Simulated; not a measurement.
# Bi2S2Zr2, a composed functional: a self-consistent calculation at fixed positions

Program: an electronic-structure code (development build), plane waves with its own PAW datasets. The cell is a known structure type with other elements put in, then strained and with its atoms displaced. It was generated, and needn't be a real material.

## Input

Lengths are in Å, energies in eV and positions fractional. Keys for the starting density, mixing and convergence are left out.

```yaml
crystal:
  lattice:
    - [4.134777, -0.008772, 0.051116]
    - [-0.008772, 4.177176, -0.06593]
    - [0.116199, -0.149875, 8.48848]
  atoms:
    - { symbol: Bi, position: [0.981954, 0.970811, 0.019156] }
    - { symbol: Bi, position: [0.481895, 0.495193, 0.990479] }
    - { symbol: S, position: [0.988445, 0.481289, 0.624516] }
    - { symbol: S, position: [0.499575, 0.012728, 0.356742] }
    - { symbol: Zr, position: [0.039841, 0.480866, 0.266286] }
    - { symbol: Zr, position: [0.494338, 0.954116, 0.720753] }
kpoints:
  mp_grid: { grid: [3, 3, 1], shift: [0, 0, 0] }
magnetization:
  spin_polarized: false
scf:
  occupations: { method: fermi_dirac, width: 0.0351 }
hamiltonian:
  pseudopotentials: { kind: paw }
  xc:
    exchange: pbe
    correlation: pbe
    exx: { coeff: 0.156, omega: 0.183 }
basis:
  ecutwfc: 420
```

## Result

The hybrid ran on the mesh above. Its free energy and density were then corrected to a 4×4×2 mesh, by adding the change that a PBE run showed between the two meshes.

- Free energy: -34975.4178 eV per cell, -5829.2363 eV per atom (its zero depends on the PAW datasets)
- Valence electrons: 66
- k-points at the start of the run: 5
- Spin: not polarised

Electrons near each atom are the smooth valence density's integral over a sphere (radii in Å: Bi 1.40, S 1.32, Zr 1.40). The spheres may overlap, only waves up to 11 Å⁻¹ are summed, and the values aren't ionic charges.

| Atom | Electrons |
|---|---|
| Bi 1 | 13.12 |
| Bi 2 | 13.13 |
| S 3 | 5.19 |
| S 4 | 5.20 |
| Zr 5 | 9.78 |
| Zr 6 | 9.67 |

Long-wave Fourier components of the smooth valence density, as its integral over the cell times exp(-iG·r), in electrons:

| h k l | d, Å | Re | Im |
|---|---|---|---|
| 0 0 1 | 8.483 | 16.9 | -1.38 |
| 0 0 2 | 4.242 | 4.65 | -2.60 |
| 0 1 0 | 4.175 | -0.47 | 2.09 |
| 1 0 0 | 4.134 | -0.22 | -2.00 |
| 0 1 -1 | 3.797 | 2.21 | -5.32 |
| 1 0 1 | 3.755 | -1.33 | -10.5 |
| 0 1 1 | 3.698 | -3.05 | 8.51 |
| 1 0 -1 | 3.679 | 1.80 | 10.4 |
| 0 1 -2 | 3.026 | -1.46 | 0.87 |
| 1 0 2 | 2.999 | 1.07 | -3.36 |
| 1 -1 0 | 2.943 | -0.38 | 3.52 |
| 1 1 0 | 2.932 | -0.91 | 2.02 |
| 0 1 2 | 2.927 | 0.56 | -0.31 |
| 1 0 -2 | 2.923 | -0.38 | 6.30 |

This state isn't known to be the ground state.
